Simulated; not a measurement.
# PbFeO3, a composed functional: a self-consistent calculation at fixed positions

Program: an electronic-structure code (development build), plane waves with its own PAW datasets. The cell is a known structure type with other elements put in, at an estimated volume. It was generated, and needn't be a real material.

## Input

Lengths are in Å, energies in eV and positions fractional. Keys for the starting density, mixing and convergence are left out.

```yaml
crystal:
  lattice:
    - [3.88517343, 0.0, 0.0]
    - [0.0, 3.88517343, 0.0]
    - [0.0, 0.0, 3.94988882]
  atoms:
    - { symbol: Pb, position: [0.0, 0.0, 0.0] }
    - { symbol: Fe, position: [0.5, 0.5, 0.523], spin: 4.0 }
    - { symbol: O, position: [0.5, 0.5, 0.061] }
    - { symbol: O, position: [0.5, 0.0, 0.563] }
    - { symbol: O, position: [0.0, 0.5, 0.563] }
kpoints:
  mp_grid: { grid: [3, 3, 3], shift: [0, 0, 0] }
magnetization:
  spin_polarized: true
scf:
  occupations: { method: fermi_dirac }
hamiltonian:
  pseudopotentials: { kind: paw }
  xc:
    exchange: pbe
    correlation: pbe
    exx: { coeff: 0.486, omega: 0.149 }
basis:
  ecutwfc: 420
```

## Result

The hybrid ran on the mesh above. Its free energy and density were then corrected to a 5×5×5 mesh, by adding the change that a PBE run showed between the two meshes.

- Free energy: -18090.9113 eV per cell, -3618.1823 eV per atom (its zero depends on the PAW datasets)
- Valence electrons: 48
- k-points at the start of the run: 6
- Spin: collinear
- Total spin moment of the cell: about 3.9 μB

Electrons near each atom are the smooth valence density's integral over a sphere (radii in Å: Pb 1.40, Fe 1.40, O 0.95). The spheres may overlap, only waves up to 11 Å⁻¹ are summed, and the values aren't ionic charges. The spin moments are the program's own, from other spheres that don't overlap.

| Atom | Electrons | Spin moment, μB |
|---|---|---|
| Pb 1 | 11.75 | 0.01 |
| Fe 2 | 16.20 | 3.81 |
| O 3 | 5.71 | -0.05 |
| O 4 | 5.72 | -0.08 |
| O 5 | 5.72 | -0.08 |

Long-wave Fourier components of the smooth valence density, as the integral over the cell of the density times exp(-iG·r), in electrons:

| h k l | d, Å | Re | Im |
|---|---|---|---|
| 0 0 1 | 3.950 | -7.76 | 3.78 |
| 0 1 0 | 3.885 | -8.30 | 0.00 |
| 1 0 0 | 3.885 | -8.30 | 0.00 |
| 0 1 1 | 2.770 | 13.3 | 0.09 |
| 0 1 -1 | 2.770 | 13.3 | -0.09 |
| 1 0 1 | 2.770 | 13.3 | 0.09 |
| 1 0 -1 | 2.770 | 13.3 | -0.09 |
| 1 1 0 | 2.747 | 13.0 | 0.00 |
| 1 -1 0 | 2.747 | 13.0 | 0.00 |
| 1 1 1 | 2.255 | 6.01 | -2.77 |
| 1 1 -1 | 2.255 | 6.01 | 2.77 |
| 1 -1 1 | 2.255 | 6.01 | -2.77 |
| 1 -1 -1 | 2.255 | 6.01 | 2.77 |
| 0 0 2 | 1.975 | 18.4 | -8.64 |

This state isn't known to be the ground state. The atoms' spin moments are those before the correction to the finer mesh. A hybrid can settle in a wrong state on a partly filled d or f shell, so these values are doubtful.
